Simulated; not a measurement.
# Tl2Se4Al2, r2SCAN: a self-consistent calculation at fixed positions

Program: an electronic-structure code (development build), plane waves with its own PAW datasets. The cell is disordered. It was generated, and needn't be a real material.

## Input

Lengths are in Å, energies in eV and positions fractional. Keys for the starting density, mixing and convergence are left out.

```yaml
crystal:
  lattice:
    - [5.738594, -1.558145, 1.591045]
    - [-1.014819, 6.393237, -1.909305]
    - [-0.174446, -1.14948, 6.734962]
  atoms:
    - { symbol: Tl, position: [0.686522, 0.733421, 0.662168] }
    - { symbol: Tl, position: [0.246734, 0.748774, 0.485505] }
    - { symbol: Se, position: [0.525934, 0.19567, 0.340637] }
    - { symbol: Se, position: [0.225138, 0.750499, 0.00703] }
    - { symbol: Se, position: [0.788648, 0.279239, 0.928779] }
    - { symbol: Se, position: [0.968068, 0.175476, 0.455933] }
    - { symbol: Al, position: [0.685889, 0.721469, 0.118854] }
    - { symbol: Al, position: [0.288332, 0.268352, 0.84621] }
kpoints:
  mp_grid: { grid: [4, 3, 3], shift: [0.0, 0.5, 0.0] }
magnetization:
  spin_polarized: false
scf:
  occupations: { method: cold, width: 0.0807 }
  lower_state_search: "off"
hamiltonian:
  pseudopotentials: { kind: paw }
  xc: r2scan
basis:
  ecutwfc: 500
```

## Result

- Free energy: -45908.1983 eV per cell, -5738.5248 eV per atom (its zero depends on the PAW datasets)
- Energy extrapolated to zero smearing: -45908.1983 eV per cell
- Valence electrons: 96
- k-points at the start of the run: 19
- Spin: not polarised

Electrons near each atom are the smooth valence density's integral over a sphere (radii in Å: Tl 1.40, Se 1.40, Al 1.40). The spheres may overlap, only waves up to 11 Å⁻¹ are summed, and the values aren't ionic charges.

| Atom | Electrons |
|---|---|
| Tl 1 | 11.20 |
| Tl 2 | 11.19 |
| Se 3 | 14.71 |
| Se 4 | 14.77 |
| Se 5 | 14.74 |
| Se 6 | 14.73 |
| Al 7 | 1.61 |
| Al 8 | 1.57 |

Long-wave Fourier components of the smooth valence density, as the integral over the cell of the density times exp(-iG·r), in electrons:

| h k l | d, Å | Re | Im |
|---|---|---|---|
| 0 0 1 | 6.128 | -8.28 | -1.94 |
| 0 1 0 | 5.609 | 6.89 | -4.69 |
| 1 0 0 | 5.462 | 0.57 | 3.89 |
| 0 1 -1 | 5.174 | 2.75 | 12.9 |
| 1 -1 1 | 5.002 | -27.9 | -0.41 |
| 1 -1 0 | 4.993 | -27.6 | 2.80 |
| 1 0 1 | 4.286 | -9.30 | 5.35 |
| 1 0 -1 | 3.897 | 10.3 | -5.79 |
| 0 1 1 | 3.547 | -20.8 | -0.78 |
| 1 -2 1 | 3.350 | 9.33 | -7.71 |
| 1 1 0 | 3.324 | 27.0 | -4.31 |
| 1 -1 2 | 3.278 | -19.6 | -7.98 |
| 1 -1 -1 | 3.270 | -9.65 | -13.7 |
| 0 1 -2 | 3.224 | -29.3 | -0.90 |

This state isn't known to be the ground state.
